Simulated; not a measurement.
# Te2Zr6Co, PBE: a self-consistent calculation at fixed positions

Program: an electronic-structure code (development build), plane waves with its own PAW datasets. The cell is a known structure type with other elements put in, at an estimated volume. It was generated, and needn't be a real material.

## Input

Lengths are in Å, energies in eV and positions fractional. Keys for the starting density, mixing and convergence are left out.

```yaml
crystal:
  lattice:
    - [7.833023, 0.0, 0.0]
    - [-3.916512, 6.783601, 0.0]
    - [0.0, 0.0, 3.664337]
  atoms:
    - { symbol: Te, position: [0.3333, 0.6667, 0.5] }
    - { symbol: Te, position: [0.6667, 0.3333, 0.5] }
    - { symbol: Zr, position: [0.5961, 0.0, 0.0] }
    - { symbol: Zr, position: [0.4039, 0.4039, 0.0] }
    - { symbol: Zr, position: [0.0, 0.5961, 0.0] }
    - { symbol: Zr, position: [0.2428, 0.0, 0.5] }
    - { symbol: Zr, position: [0.7572, 0.7572, 0.5] }
    - { symbol: Zr, position: [0.0, 0.2428, 0.5] }
    - { symbol: Co, position: [0.0, 0.0, 0.0] }
kpoints:
  mp_grid: { grid: [3, 3, 5], shift: [0.0, 0.0, 0.0] }
magnetization:
  spin_polarized: false
scf:
  occupations: { method: fermi_dirac }
  lower_state_search: "off"
hamiltonian:
  pseudopotentials: { kind: paw }
  xc: pbe
basis:
  ecutwfc: 420
```

## Result

- Free energy: -44194.4204 eV per cell, -4910.4912 eV per atom (its zero depends on the PAW datasets)
- Energy extrapolated to zero smearing: -44194.3240 eV per cell
- Valence electrons: 121
- k-points at the start of the run: 12
- Spin: not polarised

Electrons near each atom are the smooth valence density's integral over a sphere (radii in Å: Te 1.40, Zr 1.40, Co 1.39). The spheres may overlap, only waves up to 11 Å⁻¹ are summed, and the values aren't ionic charges.

| Atom | Electrons |
|---|---|
| Te 1 | 14.34 |
| Te 2 | 14.34 |
| Zr 3 | 10.01 |
| Zr 4 | 10.01 |
| Zr 5 | 10.01 |
| Zr 6 | 10.07 |
| Zr 7 | 10.06 |
| Zr 8 | 10.07 |
| Co 9 | 16.86 |

Long-wave Fourier components of the smooth valence density, as its integral over the cell times exp(-iG·r), in electrons:

| h k l | d, Å | Re | Im |
|---|---|---|---|
| 1 0 0 | 6.784 | 6.48 | 0.00 |
| 0 1 0 | 6.784 | 6.48 | 0.00 |
| 1 -1 0 | 6.784 | 6.47 | 0.00 |
| 1 1 0 | 3.917 | 20.0 | 1.24 |
| 1 -2 0 | 3.917 | 20.0 | 1.24 |
| 2 -1 0 | 3.917 | 20.0 | -1.24 |
| 0 0 1 | 3.664 | -7.86 | 0.00 |
| 2 0 0 | 3.392 | 7.83 | 0.00 |
| 0 2 0 | 3.392 | 7.83 | 0.00 |
| 2 -2 0 | 3.392 | 7.85 | 0.00 |
| 1 0 1 | 3.224 | 11.9 | 0.00 |
| 1 0 -1 | 3.224 | 11.9 | 0.00 |
| 0 1 1 | 3.224 | 11.9 | 0.00 |
| 0 1 -1 | 3.224 | 11.9 | 0.00 |

This state isn't known to be the ground state.
